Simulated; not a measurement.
# B2Cl2F2, a composed functional: a self-consistent calculation at fixed positions

Program: an electronic-structure code (development build), plane waves with its own PAW datasets. The cell is a known structure type with other elements put in, at an estimated volume. It was generated, and needn't be a real material.

## Input

Lengths are in Å, energies in eV and positions fractional. Keys for the starting density, mixing and convergence are left out.

```yaml
crystal:
  lattice:
    - [3.655707, 0.0, 0.0]
    - [0.0, 3.655707, 0.0]
    - [0.0, 0.0, 6.034186]
  atoms:
    - { symbol: B, position: [0.25, 0.25, 0.1911] }
    - { symbol: B, position: [0.75, 0.75, 0.8089] }
    - { symbol: Cl, position: [0.25, 0.25, 0.6497] }
    - { symbol: Cl, position: [0.75, 0.75, 0.3503] }
    - { symbol: F, position: [0.75, 0.25, 0.0] }
    - { symbol: F, position: [0.25, 0.75, 0.0] }
kpoints:
  mp_grid: { grid: [3, 3, 2], shift: [0, 0, 0] }
magnetization:
  spin_polarized: false
scf:
  occupations: { method: fermi_dirac, width: 0.0148 }
hamiltonian:
  pseudopotentials: { kind: paw }
  xc:
    exchange: pbe
    correlation: pbe
    exx: { coeff: 0.345, omega: 0.216 }
basis:
  ecutwfc: 420
```

## Result

The hybrid ran on the mesh above. Its free energy and density were then corrected to a 5×5×3 mesh, by adding the change that a PBE run showed between the two meshes.

- Free energy: -4077.1372 eV per cell, -679.5229 eV per atom (its zero depends on the PAW datasets)
- Valence electrons: 34
- k-points at the start of the run: 6
- Spin: not polarised

Electrons near each atom are the smooth valence density's integral over a sphere (radii in Å: B 1.15, Cl 1.28, F 0.96). The spheres may overlap, only waves up to 11 Å⁻¹ are summed, and the values aren't ionic charges.

| Atom | Electrons |
|---|---|
| B 1 | 1.68 |
| B 2 | 1.68 |
| Cl 3 | 6.08 |
| Cl 4 | 6.08 |
| F 5 | 6.66 |
| F 6 | 6.66 |

Long-wave Fourier components of the smooth valence density, as its integral over the cell times exp(-iG·r), in electrons:

| h k l | d, Å | Re | Im |
|---|---|---|---|
| 0 0 1 | 6.034 | 7.75 | 0.00 |
| 0 1 1 | 3.127 | 3.95 | 0.00 |
| 0 1 -1 | 3.127 | -3.95 | 0.00 |
| 1 0 1 | 3.127 | 3.95 | 0.00 |
| 1 0 -1 | 3.127 | -3.95 | 0.00 |
| 0 0 2 | 3.017 | 7.17 | 0.00 |
| 1 1 0 | 2.585 | 3.23 | 0.00 |
| 1 -1 0 | 2.585 | -3.23 | 0.00 |
| 1 1 1 | 2.376 | 11.7 | 0.00 |
| 1 1 -1 | 2.376 | 11.7 | 0.00 |
| 1 -1 1 | 2.376 | -11.7 | 0.00 |
| 1 -1 -1 | 2.376 | -11.7 | 0.00 |
| 0 1 2 | 2.327 | -4.61 | 0.00 |
| 0 1 -2 | 2.327 | 4.61 | 0.00 |

This state isn't known to be the ground state.
